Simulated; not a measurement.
# S4Br4Fe, r2SCAN: a self-consistent calculation at fixed positions

Program: an electronic-structure code (development build), plane waves with its own PAW datasets. The cell is a crystal's, with a point defect. It was generated, and needn't be a real material.

## Input

Lengths are in Å, energies in eV and positions fractional. Keys for the starting density, mixing and convergence are left out.

```yaml
crystal:
  lattice:
    - [-2.910362, 6.042476, 3.298145]
    - [2.805543, -2.988194, 6.425382]
    - [2.98466, 3.080172, -0.04357]
  atoms:
    - { symbol: S, position: [0.990868, 0.993269, 0.001296] }
    - { symbol: S, position: [0.98084, 0.523977, 0.522305] }
    - { symbol: S, position: [0.49762, 0.750032, 0.740828] }
    - { symbol: S, position: [0.510072, 0.243237, 0.233893] }
    - { symbol: Br, position: [0.23081, 0.353595, 0.879646] }
    - { symbol: Br, position: [0.260863, 0.87673, 0.358223] }
    - { symbol: Br, position: [0.744497, 0.130705, 0.629355] }
    - { symbol: Br, position: [0.764583, 0.642246, 0.08676] }
    - { symbol: Fe, position: [0.187135, 0.217074, 0.389172] }
kpoints:
  mp_grid: { grid: [3, 3, 5], shift: [0.0, 0.5, 0.0] }
magnetization:
  spin_polarized: true
scf:
  occupations: { method: fermi_dirac, width: 0.0124 }
hamiltonian:
  pseudopotentials: { kind: paw }
  xc: r2scan
basis:
  ecutwfc: 500
```

## Result

- Free energy: -19274.3649 eV per cell, -2141.5961 eV per atom (its zero depends on the PAW datasets)
- Energy extrapolated to zero smearing: -19274.3637 eV per cell
- Valence electrons: 68
- k-points at the start of the run: 23
- Spin: collinear
- Total spin moment of the cell: about 3.6 μB

Electrons near each atom are the smooth valence density's integral over a sphere (radii in Å: S 1.32, Br 1.40, Fe 1.40). The spheres may overlap, only waves up to 11 Å⁻¹ are summed, and the values aren't ionic charges. The spin moments are the program's own, from other spheres that don't overlap.

| Atom | Electrons | Spin moment, μB |
|---|---|---|
| S 1 | 4.87 | -0.85 |
| S 2 | 4.90 | -0.57 |
| S 3 | 4.77 | 1.17 |
| S 4 | 5.04 | 0.35 |
| Br 5 | 6.13 | 0.08 |
| Br 6 | 5.90 | 0.08 |
| Br 7 | 5.84 | -0.10 |
| Br 8 | 5.81 | -0.18 |
| Fe 9 | 15.26 | 3.36 |

Long-wave Fourier components of the smooth valence density, as its integral over the cell times exp(-iG·r), in electrons:

| h k l | d, Å | Re | Im |
|---|---|---|---|
| 0 1 0 | 7.591 | 4.33 | -13.9 |
| 1 0 0 | 7.094 | 6.25 | -12.4 |
| 1 -1 0 | 5.409 | 13.0 | 1.35 |
| 1 1 0 | 4.983 | -12.9 | -7.62 |
| 1 0 1 | 4.122 | -11.7 | 6.86 |
| 0 0 1 | 4.085 | -8.62 | -7.37 |
| 0 2 0 | 3.796 | -13.7 | -6.00 |
| 1 -1 1 | 3.709 | -6.81 | -9.21 |
| 0 1 -1 | 3.608 | 4.45 | 11.7 |
| 0 1 1 | 3.586 | -9.25 | 6.06 |
| 2 0 0 | 3.547 | -10.2 | -7.78 |
| 1 1 1 | 3.541 | 1.74 | 11.0 |
| 1 -2 0 | 3.467 | -1.52 | 12.8 |
| 2 -1 0 | 3.319 | 8.07 | -10.7 |

This state isn't known to be the ground state.
